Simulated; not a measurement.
# Pd2Rb4, PBE: a self-consistent calculation at fixed positions

Program: an electronic-structure code (development build), plane waves with its own PAW datasets. The cell is a known structure type with other elements put in, then strained and with its atoms displaced. It was generated, and needn't be a real material.

## Input

Lengths are in Å, energies in eV and positions fractional. Keys for the starting density, mixing and convergence are left out.

```yaml
crystal:
  lattice:
    - [-0.034861, 0.018694, 6.16385]
    - [4.02139, -3.916165, 3.04721]
    - [4.003618, 3.863531, -3.092405]
  atoms:
    - { symbol: Pd, position: [0.25595, 0.988073, 0.978345], spin: 1, spin_axis: [0.13021, -0.29676, 0.94603] }
    - { symbol: Pd, position: [0.76154, 0.006073, 0.002447], spin: 1, spin_axis: [0.58198, -0.34315, 0.73726] }
    - { symbol: Rb, position: [0.650456, 0.533215, 0.837455] }
    - { symbol: Rb, position: [0.187664, 0.178625, 0.527184] }
    - { symbol: Rb, position: [0.357616, 0.500563, 0.187569] }
    - { symbol: Rb, position: [0.843593, 0.844586, 0.451799] }
kpoints:
  mp_grid: { grid: [4, 3, 3], shift: [0.5, 0.5, 0.0] }
magnetization:
  noncollinear: true
  spin_orbit: false
scf:
  occupations: { method: fermi_dirac }
hamiltonian:
  pseudopotentials: { kind: paw }
  xc: pbe
basis:
  ecutwfc: 420
```

## Result

- Free energy: -27013.3364 eV per cell, -4502.2227 eV per atom (its zero depends on the PAW datasets)
- Energy extrapolated to zero smearing: -27013.2947 eV per cell
- Valence electrons: 72
- k-points at the start of the run: 18
- Spin: spinor wavefunctions, with every site's spin moment under 0.01 μB

Electrons near each atom are the smooth valence density's integral over a sphere (radii in Å: Pd 1.40, Rb 1.40). The spheres may overlap, only waves up to 11 Å⁻¹ are summed, and the values aren't ionic charges.

| Atom | Electrons |
|---|---|
| Pd 1 | 17.16 |
| Pd 2 | 17.17 |
| Rb 3 | 7.51 |
| Rb 4 | 7.51 |
| Rb 5 | 7.50 |
| Rb 6 | 7.53 |

Long-wave Fourier components of the smooth valence density, as its integral over the cell times exp(-iG·r), in electrons:

| h k l | d, Å | Re | Im |
|---|---|---|---|
| 0 1 0 | 5.630 | 25.3 | 1.53 |
| 0 0 1 | 5.556 | 24.8 | 0.57 |
| 1 0 -1 | 4.915 | -4.62 | 1.87 |
| 1 1 0 | 4.862 | 2.18 | 0.20 |
| 1 0 0 | 4.850 | -1.19 | -0.41 |
| 1 1 -1 | 4.821 | -2.75 | -0.59 |
| 0 1 1 | 4.012 | 18.8 | 3.31 |
| 0 1 -1 | 3.899 | 16.4 | 0.00 |
| 1 -1 -1 | 3.118 | -14.3 | 0.70 |
| 1 0 -2 | 3.085 | 12.2 | 0.09 |
| 1 2 0 | 3.083 | -8.90 | 2.90 |
| 2 1 -1 | 3.082 | -7.10 | 0.16 |
| 1 -1 0 | 3.074 | 13.5 | 0.31 |
| 1 1 1 | 3.066 | 17.9 | -2.33 |

This state isn't known to be the ground state.
